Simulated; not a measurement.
# NiSnF6, PBE +U: a self-consistent calculation at fixed positions

Program: an electronic-structure code (development build), plane waves with its own PAW datasets. The cell is a slab in vacuum. It was generated, and needn't be a real material.

## Input

Lengths are in Å, energies in eV and positions fractional. Keys for the starting density, mixing and convergence are left out.

```yaml
crystal:
  lattice:
    - [7.484171, 0.0, 0.0]
    - [-0.047789, -5.099679, 0.0]
    - [0.0, 0.0, 14.882133]
  atoms:
    - { symbol: Ni, position: [0.391312, 0.135568, 0.031571], spin: 2.0 }
    - { symbol: Sn, position: [0.920314, 0.072649, 0.027394] }
    - { symbol: F, position: [0.813568, 0.934135, 0.154362] }
    - { symbol: F, position: [0.04124, 0.367575, 0.08437] }
    - { symbol: F, position: [0.12981, 0.849277, 0.017843] }
    - { symbol: F, position: [0.529177, 0.668427, 0.078298] }
    - { symbol: F, position: [0.315807, 0.25613, 0.163629] }
    - { symbol: F, position: [0.738179, 0.301501, 0.003089] }
kpoints:
  mp_grid: { grid: [3, 4, 1], shift: [0.5, 0.5, 0.0] }
magnetization:
  spin_polarized: true
scf:
  occupations: { method: fermi_dirac, width: 0.0207 }
hamiltonian:
  pseudopotentials: { kind: paw }
  xc: pbe
  hubbard:
    projectors: all-electron-ortho-atomic
    sites: [{ species: Ni, l: d, u_eff: 4.41 }]
basis:
  ecutwfc: 420
```

## Result

- Free energy: -16704.6709 eV per cell, -2088.0839 eV per atom (its zero depends on the PAW datasets)
- Energy extrapolated to zero smearing: -16704.6704 eV per cell
- Valence electrons: 74
- k-points at the start of the run: 6
- Spin: collinear
- Total spin moment of the cell: about 2.0 μB

Electrons near each atom are the smooth valence density's integral over a sphere (radii in Å: Ni 1.38, Sn 1.40, F 0.96). The spheres may overlap, only waves up to 11 Å⁻¹ are summed, and the values aren't ionic charges. The spin moments are the program's own, from other spheres that don't overlap.

| Atom | Electrons | Spin moment, μB |
|---|---|---|
| Ni 1 | 16.44 | 1.58 |
| Sn 2 | 12.66 | -0.01 |
| F 3 | 6.55 | -0.01 |
| F 4 | 6.66 | 0.00 |
| F 5 | 6.65 | 0.00 |
| F 6 | 6.47 | 0.15 |
| F 7 | 6.49 | 0.27 |
| F 8 | 6.71 | -0.01 |

Eigenvalues of the Hubbard occupation matrices (spin up; spin down):

- Ni 1 3d: 1.00 1.00 1.00 1.00 1.00; 0.04 0.31 1.00 1.00 1.00

Long-wave Fourier components of the smooth valence density, as the integral over the cell of the density times exp(-iG·r), in electrons:

| h k l | d, Å | Re | Im |
|---|---|---|---|
| 0 0 1 | 14.882 | 63.9 | -25.7 |
| 1 0 0 | 7.484 | 1.54 | -3.32 |
| 0 0 2 | 7.441 | 41.5 | -36.6 |
| 1 0 1 | 6.686 | -0.40 | -2.56 |
| 1 0 -1 | 6.686 | 3.53 | -3.07 |
| 1 0 2 | 5.277 | -1.61 | -1.58 |
| 1 0 -2 | 5.277 | 4.48 | -2.25 |
| 0 1 0 | 5.100 | 19.7 | -20.4 |
| 0 0 3 | 4.961 | 22.5 | -31.4 |
| 0 1 1 | 4.824 | 11.8 | -22.9 |
| 0 1 -1 | 4.824 | 23.4 | -12.8 |
| 1 -1 0 | 4.233 | 9.68 | -3.02 |
| 0 1 2 | 4.207 | 5.67 | -19.2 |
| 0 1 -2 | 4.207 | 20.9 | -6.20 |

This state isn't known to be the ground state.
